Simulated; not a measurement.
# Ti2S4Li2, revPBE: a self-consistent calculation at fixed positions

Program: an electronic-structure code (development build), plane waves with its own PAW datasets. The cell is a slab in vacuum. It was generated, and needn't be a real material.

## Input

Lengths are in Å, energies in eV and positions fractional. Keys for the starting density, mixing and convergence are left out.

```yaml
crystal:
  lattice:
    - [3.382328, 0.0, 0.0]
    - [-0.049747, -5.698695, 0.0]
    - [0.0, 0.0, 18.302172]
  atoms:
    - { symbol: Ti, position: [0.407138, 0.00961, 0.14856] }
    - { symbol: Ti, position: [0.977438, 0.028181, 0.283642] }
    - { symbol: S, position: [0.935613, 0.240783, 0.083426] }
    - { symbol: S, position: [0.429333, 0.311663, 0.240489] }
    - { symbol: S, position: [0.443047, 0.732973, 0.013975] }
    - { symbol: S, position: [0.931007, 0.750436, 0.192659] }
    - { symbol: Li, position: [0.410467, 0.502084, 0.128003] }
    - { symbol: Li, position: [0.943917, 0.52672, 0.283258] }
kpoints:
  mp_grid: { grid: [5, 3, 1], shift: [0.0, 0.0, 0.0] }
magnetization:
  spin_polarized: false
scf:
  occupations: { method: fermi_dirac }
  lower_state_search: "off"
hamiltonian:
  pseudopotentials: { kind: paw }
  xc: revpbe
basis:
  ecutwfc: 420
```

## Result

- Free energy: -9038.2540 eV per cell, -1129.7818 eV per atom (its zero depends on the PAW datasets)
- Energy extrapolated to zero smearing: -9038.1033 eV per cell
- Valence electrons: 54
- k-points at the start of the run: 8
- Spin: not polarised

Electrons near each atom are the smooth valence density's integral over a sphere (radii in Å: Ti 1.40, S 1.32, Li 1.40). The spheres may overlap, only waves up to 11 Å⁻¹ are summed, and the values aren't ionic charges.

| Atom | Electrons |
|---|---|
| Ti 1 | 11.12 |
| Ti 2 | 10.95 |
| S 3 | 5.29 |
| S 4 | 5.58 |
| S 5 | 4.89 |
| S 6 | 5.65 |
| Li 7 | 3.27 |
| Li 8 | 3.44 |

Long-wave Fourier components of the smooth valence density, as its integral over the cell times exp(-iG·r), in electrons:

| h k l | d, Å | Re | Im |
|---|---|---|---|
| 0 0 1 | 18.302 | 19.4 | -40.7 |
| 0 0 2 | 9.151 | -17.5 | -17.8 |
| 0 0 3 | 6.101 | -4.61 | 6.37 |
| 0 1 0 | 5.699 | 13.1 | -1.61 |
| 0 1 1 | 5.441 | -1.35 | -10.0 |
| 0 1 -1 | 5.441 | 5.97 | 13.7 |
| 0 1 2 | 4.837 | -8.60 | 0.39 |
| 0 1 -2 | 4.837 | -7.19 | 8.01 |
| 0 0 4 | 4.575 | 4.42 | -3.13 |
| 0 1 3 | 4.165 | -3.27 | 3.04 |
| 0 1 -3 | 4.165 | -2.69 | -1.59 |
| 0 0 5 | 3.660 | -6.37 | -1.25 |
| 0 1 4 | 3.568 | -7.22 | 1.36 |
| 0 1 -4 | 3.568 | 2.59 | 2.20 |

This state isn't known to be the ground state.
